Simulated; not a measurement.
# Rb2Lu2S4ScAs, LDA: a self-consistent calculation at fixed positions

Program: an electronic-structure code (development build), plane waves with its own PAW datasets. The cell is a stack of two films. It was generated, and needn't be a real material.

## Input

Lengths are in Å, energies in eV and positions fractional. Keys for the starting density, mixing and convergence are left out.

```yaml
crystal:
  lattice:
    - [3.991405, 0.008818, 0.011737]
    - [2.003338, 3.435513, 0.042095]
    - [0.05817, 0.207322, 20.386079]
  atoms:
    - { symbol: Rb, position: [0.989236, 0.982721, 0.065006] }
    - { symbol: Rb, position: [0.771204, 0.625184, 0.453251] }
    - { symbol: Lu, position: [0.345753, 0.265379, 0.260798] }
    - { symbol: Lu, position: [0.069754, 0.861407, 0.651562] }
    - { symbol: S, position: [0.076709, 0.884981, 0.320735] }
    - { symbol: S, position: [0.716975, 0.554468, 0.7475] }
    - { symbol: S, position: [0.646056, 0.583336, 0.200137] }
    - { symbol: S, position: [0.373905, 0.213538, 0.60182] }
    - { symbol: Sc, position: [0.910523, 0.097877, 0.8619] }
    - { symbol: As, position: [0.682133, 0.822124, 0.941189] }
kpoints:
  mp_grid: { grid: [5, 5, 1], shift: [0.5, 0.5, 0.5] }
magnetization:
  spin_polarized: false
scf:
  occupations: { method: cold, width: 0.166 }
  lower_state_search: "off"
hamiltonian:
  pseudopotentials: { kind: paw }
  xc: lda
basis:
  ecutwfc: 420
```

## Result

- Free energy: -45681.4597 eV per cell, -4568.1460 eV per atom (its zero depends on the PAW datasets)
- Energy extrapolated to zero smearing: -45681.4570 eV per cell
- Valence electrons: 118
- k-points at the start of the run: 13
- Spin: not polarised

Electrons near each atom are the smooth valence density's integral over a sphere (radii in Å: Rb 1.40, Lu 1.40, S 1.32, Sc 1.40, As 1.40). The spheres may overlap, only waves up to 11 Å⁻¹ are summed, and the values aren't ionic charges.

| Atom | Electrons |
|---|---|
| Rb 1 | 7.47 |
| Rb 2 | 7.44 |
| Lu 3 | 23.09 |
| Lu 4 | 22.94 |
| S 5 | 5.45 |
| S 6 | 5.18 |
| S 7 | 5.44 |
| S 8 | 5.51 |
| Sc 9 | 9.47 |
| As 10 | 14.10 |

Long-wave Fourier components of the smooth valence density, as its integral over the cell times exp(-iG·r), in electrons:

| h k l | d, Å | Re | Im |
|---|---|---|---|
| 0 0 1 | 20.383 | -0.99 | 1.52 |
| 0 0 2 | 10.191 | -22.3 | -5.35 |
| 0 0 3 | 6.794 | 25.2 | 37.3 |
| 0 0 4 | 5.096 | 0.17 | 14.9 |
| 0 0 5 | 4.077 | -12.4 | -38.4 |
| 1 1 0 | 3.457 | -0.14 | 13.4 |
| 1 0 0 | 3.443 | 11.0 | -2.12 |
| 0 1 0 | 3.430 | 19.3 | 7.31 |
| 1 1 1 | 3.417 | -0.41 | 18.4 |
| 1 1 -1 | 3.399 | -10.3 | -27.0 |
| 1 0 -1 | 3.398 | 8.79 | -5.57 |
| 0 0 6 | 3.397 | -11.2 | 21.5 |
| 0 1 1 | 3.394 | -18.0 | 13.4 |
| 1 0 1 | 3.392 | -19.9 | 38.1 |

This state isn't known to be the ground state.
